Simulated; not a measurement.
# Zn2Al2O4, r2SCAN: a self-consistent calculation at fixed positions

Program: an electronic-structure code (development build), plane waves with its own PAW datasets. The cell is a known structure type with other elements put in, at an estimated volume. It was generated, and needn't be a real material.

## Input

Lengths are in Å, energies in eV and positions fractional. Keys for the starting density, mixing and convergence are left out.

```yaml
crystal:
  lattice:
    - [2.755864, 0.0, 0.0]
    - [-1.377932, 2.386651, 0.0]
    - [0.0, 0.0, 10.828176]
  atoms:
    - { symbol: Zn, position: [0.3333, 0.6667, 0.25] }
    - { symbol: Zn, position: [0.6666, 0.3333, 0.75] }
    - { symbol: Al, position: [0.0, 0.0, 0.0] }
    - { symbol: Al, position: [0.0, 0.0, 0.5] }
    - { symbol: O, position: [0.3333, 0.6667, 0.0765] }
    - { symbol: O, position: [0.6666, 0.3333, 0.5765] }
    - { symbol: O, position: [0.3333, 0.6667, 0.4235] }
    - { symbol: O, position: [0.6667, 0.3334, 0.9235] }
kpoints:
  mp_grid: { grid: [7, 7, 2], shift: [0.0, 0.0, 0.5] }
magnetization:
  spin_polarized: false
scf:
  occupations: { method: fermi_dirac }
  lower_state_search: "off"
hamiltonian:
  pseudopotentials: { kind: paw }
  xc: r2scan
total_charge: -2
basis:
  ecutwfc: 500
```

## Result

- Free energy: -9985.6143 eV per cell, -1248.2018 eV per atom (its zero depends on the PAW datasets)
- Energy extrapolated to zero smearing: -9985.6143 eV per cell
- Valence electrons: 56
- k-points at the start of the run: 49
- Spin: not polarised

Electrons near each atom are the smooth valence density's integral over a sphere (radii in Å: Zn 1.40, Al 1.40, O 0.95). The spheres may overlap, only waves up to 11 Å⁻¹ are summed, and the values aren't ionic charges.

| Atom | Electrons |
|---|---|
| Zn 1 | 12.35 |
| Zn 2 | 12.35 |
| Al 3 | 5.74 |
| Al 4 | 5.74 |
| O 5 | 6.17 |
| O 6 | 6.17 |
| O 7 | 6.17 |
| O 8 | 6.17 |

Long-wave Fourier components of the smooth valence density, as its integral over the cell times exp(-iG·r), in electrons:

| h k l | d, Å | Re | Im |
|---|---|---|---|
| 0 0 2 | 5.414 | -5.30 | 0.00 |
| 0 0 4 | 2.707 | 11.4 | 0.00 |
| 0 1 0 | 2.387 | -14.8 | 0.00 |
| 1 0 0 | 2.387 | -14.8 | 0.00 |
| 1 -1 0 | 2.387 | -14.8 | 0.00 |
| 0 1 1 | 2.331 | 18.4 | 0.00 |
| 0 1 -1 | 2.331 | -18.4 | 0.00 |
| 1 0 1 | 2.331 | -18.4 | 0.00 |
| 1 0 -1 | 2.331 | 18.4 | 0.01 |
| 1 -1 1 | 2.331 | 18.4 | 0.01 |
| 1 -1 -1 | 2.331 | -18.4 | -0.01 |
| 0 1 2 | 2.184 | 2.70 | 0.00 |
| 0 1 -2 | 2.184 | 2.70 | 0.00 |
| 1 0 2 | 2.184 | 2.70 | 0.00 |

This state isn't known to be the ground state.
